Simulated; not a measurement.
# Ca4Si6Ag2, r2SCAN: a self-consistent calculation at fixed positions

Program: an electronic-structure code (development build), plane waves with its own PAW datasets. The cell is strained, with displaced atoms. It was generated, and needn't be a real material.

## Input

Lengths are in Å, energies in eV and positions fractional. Keys for the starting density, mixing and convergence are left out.

```yaml
crystal:
  lattice:
    - [-4.125048, 7.478892, -0.022318]
    - [4.022554, -0.072629, 4.251107]
    - [3.824115, 7.305015, 0.069953]
  atoms:
    - { symbol: Ca, position: [0.261619, 0.504795, 0.743883] }
    - { symbol: Ca, position: [0.761057, 0.515881, 0.239724] }
    - { symbol: Ca, position: [0.253925, 0.51095, 0.246109] }
    - { symbol: Ca, position: [0.743714, 0.479572, 0.758073] }
    - { symbol: Si, position: [0.831969, 0.999346, 0.322608] }
    - { symbol: Si, position: [0.154744, 0.995782, 0.677041] }
    - { symbol: Si, position: [0.678403, 0.005935, 0.165355] }
    - { symbol: Si, position: [0.3141, 0.995499, 0.840391] }
    - { symbol: Si, position: [0.167362, 0.005014, 0.158249] }
    - { symbol: Si, position: [0.844398, 0.002694, 0.834329] }
    - { symbol: Ag, position: [0.675121, 0.013385, 0.657834] }
    - { symbol: Ag, position: [0.329873, 0.994178, 0.338292] }
kpoints:
  mp_grid: { grid: [4, 4, 4], shift: [0.0, 0.5, 0.5] }
magnetization:
  spin_polarized: false
scf:
  occupations: { method: fermi_dirac }
  lower_state_search: "off"
hamiltonian:
  pseudopotentials: { kind: paw }
  xc: r2scan
basis:
  ecutwfc: 500
```

## Result

- Free energy: -26334.5095 eV per cell, -2194.5425 eV per atom (its zero depends on the PAW datasets)
- Energy extrapolated to zero smearing: -26334.4715 eV per cell
- Valence electrons: 102
- k-points at the start of the run: 32
- Spin: not polarised

Electrons near each atom are the smooth valence density's integral over a sphere (radii in Å: Ca 1.40, Si 1.40, Ag 1.40). The spheres may overlap, only waves up to 11 Å⁻¹ are summed, and the values aren't ionic charges.

| Atom | Electrons |
|---|---|
| Ca 1 | 8.48 |
| Ca 2 | 8.49 |
| Ca 3 | 8.42 |
| Ca 4 | 8.43 |
| Si 5 | 3.60 |
| Si 6 | 3.64 |
| Si 7 | 3.60 |
| Si 8 | 3.57 |
| Si 9 | 3.56 |
| Si 10 | 3.60 |
| Ag 11 | 18.35 |
| Ag 12 | 18.39 |

Long-wave Fourier components of the smooth valence density, as its integral over the cell times exp(-iG·r), in electrons:

| h k l | d, Å | Re | Im |
|---|---|---|---|
| 1 0 1 | 7.387 | -13.2 | 0.01 |
| 1 -1 0 | 5.481 | -14.4 | -0.15 |
| 1 0 0 | 5.389 | -12.5 | 0.21 |
| 0 1 1 | 5.385 | -11.6 | 0.10 |
| 0 0 1 | 5.262 | -13.6 | -0.19 |
| 0 1 0 | 4.204 | 15.0 | -0.28 |
| 1 -1 -1 | 3.971 | 25.8 | -1.24 |
| 2 -1 1 | 3.814 | 27.1 | 0.33 |
| 2 0 1 | 3.796 | 25.6 | -0.12 |
| 1 1 2 | 3.718 | 24.6 | -0.68 |
| 2 0 2 | 3.693 | 6.30 | -0.67 |
| 1 1 1 | 3.665 | -13.5 | 2.02 |
| 1 0 2 | 3.665 | 24.9 | 0.02 |
| 1 -1 1 | 3.642 | -10.6 | -1.27 |

This state isn't known to be the ground state.
